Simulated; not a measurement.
# I2O2Cl2, a composed functional: a self-consistent calculation at fixed positions

Program: an electronic-structure code (development build), plane waves with its own PAW datasets. The cell is strained, with displaced atoms. It was generated, and needn't be a real material.

## Input

Lengths are in Å, energies in eV and positions fractional. Keys for the starting density, mixing and convergence are left out.

```yaml
crystal:
  lattice:
    - [4.004163, -0.074495, 0.026268]
    - [-0.064562, 3.36916, 0.03915]
    - [0.052213, 0.08979, 7.954608]
  atoms:
    - { symbol: I, position: [0.997156, 0.509592, 0.114338] }
    - { symbol: I, position: [0.497434, 0.978233, 0.880853] }
    - { symbol: O, position: [0.019677, 0.995729, 0.976344] }
    - { symbol: O, position: [0.494677, 0.509418, 0.024992] }
    - { symbol: Cl, position: [0.000765, 0.993308, 0.33767] }
    - { symbol: Cl, position: [0.50401, 0.490793, 0.645725] }
kpoints:
  mp_grid: { grid: [3, 3, 1], shift: [0, 0, 0] }
magnetization:
  spin_polarized: false
scf:
  occupations: { method: fermi_dirac }
hamiltonian:
  pseudopotentials: { kind: paw }
  xc:
    exchange: pbe
    correlation: pbe
    exx: { coeff: 0.245, omega: 0.207 }
basis:
  ecutwfc: 420
```

## Result

The hybrid ran on the mesh above. Its free energy and density were then corrected to a 5×5×3 mesh, by adding the change that a PBE run showed between the two meshes.

- Free energy: -18314.7279 eV per cell, -3052.4546 eV per atom (its zero depends on the PAW datasets)
- Valence electrons: 60
- k-points at the start of the run: 5
- Spin: not polarised

Electrons near each atom are the smooth valence density's integral over a sphere (radii in Å: I 1.40, O 0.95, Cl 1.28). The spheres may overlap, only waves up to 11 Å⁻¹ are summed, and the values aren't ionic charges.

| Atom | Electrons |
|---|---|
| I 1 | 15.61 |
| I 2 | 15.57 |
| O 3 | 5.92 |
| O 4 | 5.91 |
| Cl 5 | 6.34 |
| Cl 6 | 6.29 |

Long-wave Fourier components of the smooth valence density, as its integral over the cell times exp(-iG·r), in electrons:

| h k l | d, Å | Re | Im |
|---|---|---|---|
| 0 0 1 | 7.952 | 27.0 | -0.05 |
| 1 0 0 | 4.002 | -0.06 | -0.66 |
| 0 0 2 | 3.976 | 8.67 | -0.37 |
| 1 0 1 | 3.595 | 0.81 | -21.6 |
| 1 0 -1 | 3.555 | 0.33 | 20.0 |
| 0 1 0 | 3.367 | -0.06 | 2.48 |
| 0 1 1 | 3.127 | -0.15 | 11.0 |
| 0 1 -1 | 3.075 | 0.31 | -7.11 |
| 1 0 2 | 2.840 | 0.44 | -11.0 |
| 1 0 -2 | 2.801 | -0.58 | 9.75 |
| 0 0 3 | 2.651 | 2.32 | 0.34 |
| 1 -1 0 | 2.626 | -4.11 | -0.22 |
| 0 1 2 | 2.599 | -1.94 | 25.4 |
| 0 1 -2 | 2.540 | -0.14 | -24.0 |

This state isn't known to be the ground state.
